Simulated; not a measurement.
# RuNaO2, r2SCAN with spin-orbit coupling: a self-consistent calculation at fixed positions

Program: an electronic-structure code (development build), plane waves with its own PAW datasets. The cell is strained, with displaced atoms. It was generated, and needn't be a real material.

## Input

Lengths are in Å, energies in eV and positions fractional. Keys for the starting density, mixing and convergence are left out.

```yaml
crystal:
  lattice:
    - [1.435021, 2.569068, -0.000913]
    - [-1.53274, 2.625486, -0.041132]
    - [0.105827, -1.775728, 5.679503]
  atoms:
    - { symbol: Ru, position: [0.517009, 0.460605, 0.516911], spin: 2, spin_axis: [0.01778, -0.29836, 0.95429] }
    - { symbol: Na, position: [0.005949, 0.946845, 0.997934] }
    - { symbol: O, position: [0.23681, 0.195459, 0.71395] }
    - { symbol: O, position: [0.772226, 0.799511, 0.283077] }
kpoints:
  mp_grid: { grid: [7, 7, 3], shift: [0.5, 0.5, 0.0] }
magnetization:
  noncollinear: true
  spin_orbit: true
scf:
  occupations: { method: fermi_dirac, width: 0.0101 }
hamiltonian:
  pseudopotentials: { kind: paw_fr }
  xc: r2scan
basis:
  ecutwfc: 500
```

## Result

- Free energy: -8509.3761 eV per cell, -2127.3440 eV per atom (its zero depends on the PAW datasets)
- Energy extrapolated to zero smearing: -8509.3759 eV per cell
- Valence electrons: 37
- k-points at the start of the run: 147
- Spin: spinor wavefunctions
- Total spin moment of the cell: about (0.0, -0.3, 0.9) μB

Electrons near each atom are the smooth valence density's integral over a sphere (radii in Å: Ru 1.40, Na 1.40, O 0.95). The spheres may overlap, only waves up to 11 Å⁻¹ are summed, and the values aren't ionic charges. The spin moments are the program's own, under a smooth weight round each atom that overlaps its neighbours', so an atom can show some of a neighbour's spin and they needn't add up to the total.

| Atom | Electrons | Spin moment (x, y, z), μB |
|---|---|---|
| Ru 1 | 15.38 | 0.01, -0.23, 0.72 |
| Na 2 | 8.53 | 0.00, 0.00, 0.00 |
| O 3 | 5.76 | 0.00, -0.04, 0.14 |
| O 4 | 5.69 | 0.00, -0.04, 0.14 |

Long-wave Fourier components of the smooth valence density, as the integral over the cell of the density times exp(-iG·r), in electrons:

| h k l | d, Å | Re | Im |
|---|---|---|---|
| 0 0 1 | 5.663 | -7.87 | 1.48 |
| 0 0 2 | 2.832 | 7.45 | -1.91 |
| 0 1 0 | 2.575 | 0.47 | 0.09 |
| 1 1 -1 | 2.572 | -3.72 | -0.22 |
| 0 1 -1 | 2.523 | 5.60 | 4.72 |
| 1 0 0 | 2.512 | -0.93 | 0.59 |
| 1 1 0 | 2.472 | 6.61 | 2.99 |
| 1 0 -1 | 2.419 | 6.17 | -0.02 |
| 1 1 -2 | 2.230 | 18.9 | 3.72 |
| 0 1 1 | 2.199 | 17.9 | 3.01 |
| 1 0 1 | 2.191 | 18.7 | -1.70 |
| 0 1 -2 | 2.105 | 0.21 | -1.16 |
| 1 1 1 | 2.048 | 2.84 | 1.42 |
| 1 0 -2 | 2.017 | 1.34 | -1.06 |

This state isn't known to be the ground state.
